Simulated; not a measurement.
# Co2Cl6Cs2, PBE: a self-consistent calculation at fixed positions

Program: an electronic-structure code (development build), plane waves with its own PAW datasets. The cell is a known structure type with other elements put in, at an estimated volume. It was generated, and needn't be a real material.

## Input

Lengths are in Å, energies in eV and positions fractional. Keys for the starting density, mixing and convergence are left out.

```yaml
crystal:
  lattice:
    - [4.95302337, 0.0, 0.0]
    - [0.0, 4.95302337, 0.0]
    - [0.0, 0.0, 9.90604673]
  symmetry: { detect: false, time_reversal: true }
  atoms:
    - { symbol: Co, position: [0.0, 0.0, 0.0], spin: 3.0 }
    - { symbol: Co, position: [0.0, 0.0, 0.5], spin: -3.0 }
    - { symbol: Cl, position: [0.5, 0.0, 0.0] }
    - { symbol: Cl, position: [0.5, 0.0, 0.5] }
    - { symbol: Cl, position: [0.0, 0.5, 0.0] }
    - { symbol: Cl, position: [0.0, 0.5, 0.5] }
    - { symbol: Cl, position: [0.0, 0.0, 0.25] }
    - { symbol: Cl, position: [0.0, 0.0, 0.75] }
    - { symbol: Cs, position: [0.5, 0.5, 0.25] }
    - { symbol: Cs, position: [0.5, 0.5, 0.75] }
kpoints:
  mp_grid: { grid: [4, 4, 2], shift: [0.0, 0.0, 0.0] }
magnetization:
  spin_polarized: true
scf:
  occupations: { method: fermi_dirac }
hamiltonian:
  pseudopotentials: { kind: paw }
  xc: pbe
basis:
  ecutwfc: 420
```

## Result

- Free energy: -28081.7786 eV per cell, -2808.1779 eV per atom (its zero depends on the PAW datasets)
- Energy extrapolated to zero smearing: -28081.7096 eV per cell
- Valence electrons: 94
- k-points at the start of the run: 20
- Spin: collinear
- Total spin moment of the cell: about 0.0 μB

Electrons near each atom are the smooth valence density's integral over a sphere (radii in Å: Co 1.39, Cl 1.28, Cs 1.40). The spheres may overlap, only waves up to 11 Å⁻¹ are summed, and the values aren't ionic charges. The spin moments are the program's own, from other spheres that don't overlap.

| Atom | Electrons | Spin moment, μB |
|---|---|---|
| Co 1 | 16.07 | 2.44 |
| Co 2 | 16.07 | -2.44 |
| Cl 3 | 6.24 | 0.08 |
| Cl 4 | 6.24 | -0.08 |
| Cl 5 | 6.24 | 0.08 |
| Cl 6 | 6.24 | -0.08 |
| Cl 7 | 6.24 | 0.00 |
| Cl 8 | 6.24 | 0.00 |
| Cs 9 | 6.74 | 0.00 |
| Cs 10 | 6.74 | 0.00 |

Long-wave Fourier components of the smooth valence density, as the integral over the cell of the density times exp(-iG·r), in electrons:

| h k l | d, Å | Re | Im |
|---|---|---|---|
| 0 1 0 | 4.953 | 28.9 | 0.00 |
| 1 0 0 | 4.953 | 28.9 | 0.00 |
| 0 0 2 | 4.953 | 28.9 | 0.00 |
| 1 1 0 | 3.502 | 25.8 | 0.00 |
| 1 -1 0 | 3.502 | 25.8 | 0.00 |
| 0 1 2 | 3.502 | 25.8 | 0.00 |
| 0 1 -2 | 3.502 | 25.8 | 0.00 |
| 1 0 2 | 3.502 | 25.9 | 0.00 |
| 1 0 -2 | 3.502 | 25.8 | 0.00 |
| 1 1 2 | 2.860 | -0.78 | 0.00 |
| 1 1 -2 | 2.860 | -0.78 | 0.00 |
| 1 -1 2 | 2.860 | -0.78 | 0.00 |
| 1 -1 -2 | 2.860 | -0.78 | 0.00 |
| 0 1 3 | 2.747 | -0.05 | 0.00 |

This state isn't known to be the ground state.
